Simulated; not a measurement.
# Ti4O12Ca4, PBE +U: a self-consistent calculation at fixed positions

Program: an electronic-structure code (development build), plane waves with its own PAW datasets. The cell is a crystal's, with a point defect. It was generated, and needn't be a real material.

## Input

Lengths are in Å, energies in eV and positions fractional. Keys for the starting density, mixing and convergence are left out.

```yaml
crystal:
  lattice:
    - [3.88415864, 3.88415864, 0.0]
    - [-3.88415864, 3.88415864, 0.0]
    - [0.0, 0.0, 7.76831728]
  atoms:
    - { symbol: Ti, position: [0.0, 0.0, 0.0] }
    - { symbol: Ti, position: [0.0, 0.0, 0.5] }
    - { symbol: Ti, position: [0.5, 0.5, 0.014103143] }
    - { symbol: Ti, position: [0.5, 0.5, 0.485896857] }
    - { symbol: O, position: [0.25, 0.75, 0.0] }
    - { symbol: O, position: [0.25, 0.75, 0.5] }
    - { symbol: O, position: [0.75, 0.25, 0.0] }
    - { symbol: O, position: [0.75, 0.25, 0.5] }
    - { symbol: O, position: [0.25, 0.25, 0.0] }
    - { symbol: O, position: [0.25, 0.25, 0.5] }
    - { symbol: O, position: [0.75, 0.75, 0.0] }
    - { symbol: O, position: [0.75, 0.75, 0.5] }
    - { symbol: O, position: [0.0, 0.0, 0.25] }
    - { symbol: O, position: [0.0, 0.0, 0.75] }
    - { symbol: O, position: [0.5, 0.5, 0.25] }
    - { symbol: O, position: [0.5, 0.5, 0.75] }
    - { symbol: Ca, position: [0.5, 0.0, 0.25] }
    - { symbol: Ca, position: [0.5, 0.0, 0.75] }
    - { symbol: Ca, position: [0.0, 0.5, 0.25] }
    - { symbol: Ca, position: [0.0, 0.5, 0.75] }
kpoints:
  mp_grid: { grid: [4, 4, 3], shift: [0.5, 0.5, 0.5] }
magnetization:
  spin_polarized: true
  initial_magnetization: 1.0
scf:
  occupations: { method: gaussian, width: 0.095 }
hamiltonian:
  pseudopotentials: { kind: paw }
  xc: pbe
  hubbard:
    projectors: all-electron-ortho-atomic
    sites: [{ species: O, l: p, u_eff: 6.28 }]
basis:
  ecutwfc: 420
total_charge: 1
```

## Result

- Free energy: -24087.7974 eV per cell, -1204.3899 eV per atom (its zero depends on the PAW datasets)
- Energy extrapolated to zero smearing: -24087.7974 eV per cell
- Valence electrons: 159
- k-points at the start of the run: 24 (the crystal's symmetry wasn't imposed)
- Spin: collinear
- Total spin moment of the cell: about 0.9 μB

Electrons near each atom are the smooth valence density's integral over a sphere (radii in Å: Ti 1.40, O 0.95, Ca 1.40). The spheres may overlap, only waves up to 11 Å⁻¹ are summed, and the values aren't ionic charges. The spin moments are the program's own, from other spheres that don't overlap.

| Atom | Electrons | Spin moment, μB |
|---|---|---|
| Ti 1 | 11.95 | 0.00 |
| Ti 2 | 11.95 | 0.00 |
| Ti 3 | 12.04 | -0.02 |
| Ti 4 | 12.04 | -0.02 |
| O 5 | 5.79 | 0.04 |
| O 6 | 5.79 | 0.04 |
| O 7 | 5.79 | 0.04 |
| O 8 | 5.79 | 0.04 |
| O 9 | 5.80 | 0.00 |
| O 10 | 5.80 | 0.00 |
| O 11 | 5.80 | 0.00 |
| O 12 | 5.80 | 0.00 |
| O 13 | 5.80 | 0.01 |
| O 14 | 5.80 | 0.00 |
| O 15 | 5.88 | -0.01 |
| O 16 | 5.54 | 0.77 |
| Ca 17 | 8.27 | 0.00 |
| Ca 18 | 8.26 | 0.00 |
| Ca 19 | 8.27 | 0.00 |
| Ca 20 | 8.26 | 0.00 |

Long-wave Fourier components of the smooth valence density, as its integral over the cell times exp(-iG·r), in electrons:

| h k l | d, Å | Re | Im |
|---|---|---|---|
| 0 0 1 | 7.768 | 0.00 | -2.02 |
| 0 1 0 | 5.493 | 0.25 | 0.00 |
| 1 0 0 | 5.493 | 0.25 | 0.00 |
| 0 1 1 | 4.485 | 0.00 | 1.78 |
| 0 1 -1 | 4.485 | 0.00 | -1.78 |
| 1 0 1 | 4.485 | 0.00 | 1.78 |
| 1 0 -1 | 4.485 | 0.00 | -1.78 |
| 0 0 2 | 3.884 | 27.6 | 0.00 |
| 1 1 0 | 3.884 | 27.1 | 0.00 |
| 1 -1 0 | 3.884 | 27.4 | 0.00 |
| 1 1 1 | 3.474 | 0.00 | -1.62 |
| 1 1 -1 | 3.474 | 0.00 | 1.62 |
| 1 -1 1 | 3.474 | 0.00 | -1.49 |
| 1 -1 -1 | 3.474 | 0.00 | 1.49 |

This state isn't known to be the ground state.
